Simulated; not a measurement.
# Rb3Se6Sc, r2SCAN: a self-consistent calculation at fixed positions

Program: an electronic-structure code (development build), plane waves with its own PAW datasets. The cell is a known structure type with other elements put in, then strained and with its atoms displaced. It was generated, and needn't be a real material.

## Input

Lengths are in Å, energies in eV and positions fractional. Keys for the starting density, mixing and convergence are left out.

```yaml
crystal:
  lattice:
    - [-0.002908, 5.3403, 5.442506]
    - [5.383169, -0.017375, 5.456974]
    - [5.307157, 5.278754, 0.058637]
  atoms:
    - { symbol: Rb, position: [0.246475, 0.264752, 0.247107] }
    - { symbol: Rb, position: [0.751818, 0.753011, 0.746866] }
    - { symbol: Rb, position: [0.505703, 0.488245, 0.507978] }
    - { symbol: Se, position: [0.223379, 0.785559, 0.766386] }
    - { symbol: Se, position: [0.762321, 0.234292, 0.771345] }
    - { symbol: Se, position: [0.781048, 0.226515, 0.224887] }
    - { symbol: Se, position: [0.233313, 0.775587, 0.228491] }
    - { symbol: Se, position: [0.771344, 0.775612, 0.225443] }
    - { symbol: Se, position: [0.231881, 0.231943, 0.773051] }
    - { symbol: Sc, position: [0.004121, 0.99144, 0.999468] }
kpoints:
  mp_grid: { grid: [3, 3, 3], shift: [0.0, 0.0, 0.5] }
magnetization:
  spin_polarized: false
scf:
  occupations: { method: fermi_dirac }
  lower_state_search: "off"
hamiltonian:
  pseudopotentials: { kind: paw }
  xc: r2scan
basis:
  ecutwfc: 500
```

## Result

- Free energy: -44848.3742 eV per cell, -4484.8374 eV per atom (its zero depends on the PAW datasets)
- Energy extrapolated to zero smearing: -44848.1464 eV per cell
- Valence electrons: 134
- k-points at the start of the run: 14
- Spin: not polarised

Electrons near each atom are the smooth valence density's integral over a sphere (radii in Å: Rb 1.40, Se 1.40, Sc 1.40). The spheres may overlap, only waves up to 11 Å⁻¹ are summed, and the values aren't ionic charges.

| Atom | Electrons |
|---|---|
| Rb 1 | 7.46 |
| Rb 2 | 7.45 |
| Rb 3 | 7.66 |
| Se 4 | 14.95 |
| Se 5 | 14.90 |
| Se 6 | 14.88 |
| Se 7 | 14.90 |
| Se 8 | 14.91 |
| Se 9 | 14.88 |
| Sc 10 | 10.23 |

Long-wave Fourier components of the smooth valence density, as its integral over the cell times exp(-iG·r), in electrons:

| h k l | d, Å | Re | Im |
|---|---|---|---|
| 0 1 0 | 6.232 | 14.6 | -0.40 |
| 1 0 0 | 6.210 | 13.8 | -0.06 |
| 1 1 1 | 6.204 | 12.3 | 0.16 |
| 0 0 1 | 6.115 | 14.1 | 0.53 |
| 1 1 0 | 5.420 | 31.3 | 0.17 |
| 0 1 1 | 5.346 | 31.7 | 0.06 |
| 1 0 1 | 5.318 | 30.9 | -1.27 |
| 1 2 1 | 3.832 | 0.79 | 1.62 |
| 2 1 1 | 3.812 | -0.10 | -0.42 |
| 1 -1 0 | 3.798 | 0.93 | -1.85 |
| 1 0 -1 | 3.780 | 0.77 | 1.37 |
| 0 1 -1 | 3.780 | 0.41 | 0.06 |
| 1 1 2 | 3.742 | 0.10 | -0.48 |
| 2 2 1 | 3.274 | -2.09 | 0.57 |

This state isn't known to be the ground state.
